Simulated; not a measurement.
# Be8O8, r2SCAN: a self-consistent calculation at fixed positions

Program: an electronic-structure code (development build), plane waves with its own PAW datasets. The cell is strained, with displaced atoms. It was generated, and needn't be a real material.

## Input

Lengths are in Å, energies in eV and positions fractional. Keys for the starting density, mixing and convergence are left out.

```yaml
crystal:
  lattice:
    - [3.875662, 2.230469, -0.125444]
    - [-2.735658, 4.724008, 0.151345]
    - [-0.163212, 0.047591, 4.25581]
  atoms:
    - { symbol: Be, position: [0.174677, 0.241974, 0.990439] }
    - { symbol: Be, position: [0.165048, 0.740145, 0.990336] }
    - { symbol: Be, position: [0.665684, 0.005503, 0.984455] }
    - { symbol: Be, position: [0.675354, 0.503208, 0.992965] }
    - { symbol: Be, position: [0.324124, 0.501767, 0.500413] }
    - { symbol: Be, position: [0.320648, 0.990178, 0.490508] }
    - { symbol: Be, position: [0.846021, 0.235965, 0.505587] }
    - { symbol: Be, position: [0.850799, 0.745638, 0.495772] }
    - { symbol: O, position: [0.166533, 0.246292, 0.396266] }
    - { symbol: O, position: [0.170875, 0.764476, 0.386658] }
    - { symbol: O, position: [0.669497, 0.987902, 0.374668] }
    - { symbol: O, position: [0.649129, 0.505608, 0.381233] }
    - { symbol: O, position: [0.326717, 0.489558, 0.90021] }
    - { symbol: O, position: [0.318219, 0.016128, 0.880166] }
    - { symbol: O, position: [0.852356, 0.253712, 0.874799] }
    - { symbol: O, position: [0.8305, 0.748571, 0.88935] }
kpoints:
  mp_grid: { grid: [4, 4, 4], shift: [0.0, 0.0, 0.0] }
magnetization:
  spin_polarized: false
scf:
  occupations: { method: tetrahedron }
  lower_state_search: "off"
hamiltonian:
  pseudopotentials: { kind: paw }
  xc: r2scan
basis:
  ecutwfc: 500
```

## Result

- Free energy: -5320.1692 eV per cell, -332.5106 eV per atom (its zero depends on the PAW datasets)
- Valence electrons: 64
- k-points at the start of the run: 36
- Spin: not polarised

Electrons near each atom are the smooth valence density's integral over a sphere (radii in Å: Be 1.31, O 0.95). The spheres may overlap, only waves up to 11 Å⁻¹ are summed, and the values aren't ionic charges.

| Atom | Electrons |
|---|---|
| Be 1 | 5.80 |
| Be 2 | 4.65 |
| Be 3 | 4.55 |
| Be 4 | 4.79 |
| Be 5 | 4.71 |
| Be 6 | 5.27 |
| Be 7 | 4.80 |
| Be 8 | 4.93 |
| O 9 | 6.04 |
| O 10 | 6.08 |
| O 11 | 5.99 |
| O 12 | 5.98 |
| O 13 | 6.03 |
| O 14 | 6.04 |
| O 15 | 6.05 |
| O 16 | 6.04 |

Long-wave Fourier components of the smooth valence density, as the integral over the cell of the density times exp(-iG·r), in electrons:

| h k l | d, Å | Re | Im |
|---|---|---|---|
| 0 1 0 | 5.452 | 0.50 | -0.30 |
| 1 0 0 | 4.466 | 0.86 | -1.15 |
| 0 0 1 | 4.246 | 0.07 | 0.03 |
| 1 -1 0 | 3.456 | 2.52 | 0.21 |
| 1 1 0 | 3.455 | -0.56 | -1.02 |
| 0 1 1 | 3.446 | 0.67 | -0.76 |
| 0 1 -1 | 3.262 | -2.34 | -0.42 |
| 1 0 -1 | 3.166 | 0.13 | -1.41 |
| 1 0 1 | 2.995 | 0.85 | 1.52 |
| 1 -1 -1 | 2.790 | -0.13 | 0.22 |
| 0 2 0 | 2.726 | -0.15 | 0.55 |
| 1 1 -1 | 2.689 | -1.63 | 1.54 |
| 1 1 1 | 2.670 | -0.32 | -0.06 |
| 1 -1 1 | 2.583 | 0.56 | -0.24 |

This state isn't known to be the ground state.
